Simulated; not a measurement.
# NTa, Hartree-Fock: a self-consistent calculation at fixed positions

Program: an electronic-structure code (development build), plane waves with its own PAW datasets. The cell is strained, with displaced atoms. It was generated, and needn't be a real material.

## Input

Lengths are in Å, energies in eV and positions fractional. Keys for the starting density, mixing and convergence are left out.

```yaml
crystal:
  lattice:
    - [1.418488, 2.452673, -0.006488]
    - [-1.434177, 2.461731, 0.005185]
    - [-0.011455, -0.000738, 2.817047]
  atoms:
    - { symbol: "N", position: [0.838797, 0.089204, 0.077123] }
    - { symbol: Ta, position: [0.236696, 0.441207, 0.454634] }
kpoints:
  mp_grid: { grid: [5, 5, 4], shift: [0, 0, 0] }
magnetization:
  spin_polarized: false
scf:
  occupations: { method: gaussian, width: 0.104 }
hamiltonian:
  pseudopotentials: { kind: paw }
  xc: hf
basis:
  ecutwfc: 420
```

## Result

The hybrid ran on the mesh above. Its free energy and density were then corrected to a 7×7×6 mesh, by adding the change that a PBE run showed between the two meshes.

- Free energy: -10182.5330 eV per cell, -5091.2665 eV per atom (its zero depends on the PAW datasets)
- Valence electrons: 18
- k-points at the start of the run: 51
- Spin: not polarised

Electrons near each atom are the smooth valence density's integral over a sphere (radii in Å: N 1.02, Ta 1.40). The spheres may overlap, only waves up to 11 Å⁻¹ are summed, and the values aren't ionic charges.

| Atom | Electrons |
|---|---|
| N 1 | 5.52 |
| Ta 2 | 12.31 |

Long-wave Fourier components of the smooth valence density, as its integral over the cell times exp(-iG·r), in electrons:

| h k l | d, Å | Re | Im |
|---|---|---|---|
| 0 0 1 | 2.817 | -2.98 | -3.31 |
| 0 1 0 | 2.474 | -2.22 | -3.27 |
| 1 0 0 | 2.460 | 1.84 | -2.47 |
| 1 1 0 | 2.457 | 0.34 | 5.67 |
| 0 1 1 | 1.865 | 3.26 | 0.03 |
| 1 0 -1 | 1.860 | 0.75 | 4.73 |
| 0 1 -1 | 1.853 | 4.74 | 0.07 |
| 1 1 -1 | 1.852 | 1.63 | -1.21 |
| 1 1 1 | 1.851 | 3.84 | -2.16 |
| 1 0 1 | 1.846 | 0.67 | 3.58 |
| 1 -1 0 | 1.426 | 0.33 | 2.11 |
| 1 2 0 | 1.425 | 1.90 | -0.99 |
| 2 1 0 | 1.417 | 1.15 | 1.55 |
| 0 0 2 | 1.409 | 1.56 | -0.06 |

This state isn't known to be the ground state.
